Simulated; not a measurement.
# Sn4Pd4Hf4, r2SCAN: a self-consistent calculation at fixed positions

Program: an electronic-structure code (development build), plane waves with its own PAW datasets. The cell is a known structure type with other elements put in, then strained and with its atoms displaced. It was generated, and needn't be a real material.

## Input

Lengths are in Å, energies in eV and positions fractional. Keys for the starting density, mixing and convergence are left out.

```yaml
crystal:
  lattice:
    - [7.274924, 0.117098, -0.011541]
    - [0.07306, 4.359811, 0.144359]
    - [-0.012219, 0.244966, 7.502659]
  atoms:
    - { symbol: Sn, position: [0.287832, 0.22478, 0.396414] }
    - { symbol: Sn, position: [0.159579, 0.728306, 0.880515] }
    - { symbol: Sn, position: [0.783358, 0.222558, 0.076929] }
    - { symbol: Sn, position: [0.651078, 0.745548, 0.590948] }
    - { symbol: Pd, position: [0.171504, 0.260787, 0.09883] }
    - { symbol: Pd, position: [0.292843, 0.726099, 0.601885] }
    - { symbol: Pd, position: [0.680332, 0.295035, 0.385379] }
    - { symbol: Pd, position: [0.787529, 0.742136, 0.906689] }
    - { symbol: Hf, position: [0.017028, 0.270416, 0.739124] }
    - { symbol: Hf, position: [0.528815, 0.724096, 0.176692] }
    - { symbol: Hf, position: [0.50425, 0.267649, 0.779188] }
    - { symbol: Hf, position: [0.012747, 0.776754, 0.288414] }
kpoints:
  mp_grid: { grid: [3, 4, 3], shift: [0.5, 0.5, 0.0] }
magnetization:
  spin_polarized: false
scf:
  occupations: { method: fermi_dirac }
  lower_state_search: "off"
hamiltonian:
  pseudopotentials: { kind: paw }
  xc: r2scan
basis:
  ecutwfc: 500
```

## Result

- Free energy: -115032.1685 eV per cell, -9586.0140 eV per atom (its zero depends on the PAW datasets)
- Energy extrapolated to zero smearing: -115032.0481 eV per cell
- Valence electrons: 232
- k-points at the start of the run: 18
- Spin: not polarised

Electrons near each atom are the smooth valence density's integral over a sphere (radii in Å: Sn 1.40, Pd 1.40, Hf 1.40). The spheres may overlap, only waves up to 11 Å⁻¹ are summed, and the values aren't ionic charges.

| Atom | Electrons |
|---|---|
| Sn 1 | 12.58 |
| Sn 2 | 12.87 |
| Sn 3 | 12.75 |
| Sn 4 | 12.61 |
| Pd 5 | 17.66 |
| Pd 6 | 17.77 |
| Pd 7 | 17.59 |
| Pd 8 | 17.71 |
| Hf 9 | 23.96 |
| Hf 10 | 23.83 |
| Hf 11 | 23.87 |
| Hf 12 | 23.74 |

Long-wave Fourier components of the smooth valence density, as the integral over the cell of the density times exp(-iG·r), in electrons:

| h k l | d, Å | Re | Im |
|---|---|---|---|
| 0 0 1 | 7.490 | 9.00 | 3.20 |
| 1 0 0 | 7.272 | -0.42 | 0.74 |
| 1 0 -1 | 5.230 | 5.32 | 10.3 |
| 1 0 1 | 5.205 | 16.5 | 8.24 |
| 0 1 0 | 4.351 | -11.1 | 0.22 |
| 0 1 1 | 3.875 | 21.3 | -7.35 |
| 1 1 0 | 3.789 | 3.52 | -2.05 |
| 0 0 2 | 3.745 | -39.2 | 0.15 |
| 1 -1 0 | 3.680 | 10.7 | 0.19 |
| 0 1 -1 | 3.659 | -20.5 | 5.32 |
| 2 0 0 | 3.636 | 12.1 | -33.2 |
| 1 1 1 | 3.458 | -16.2 | -7.44 |
| 1 -1 -1 | 3.382 | 18.0 | 20.0 |
| 1 0 -2 | 3.336 | 6.07 | -9.80 |

This state isn't known to be the ground state.
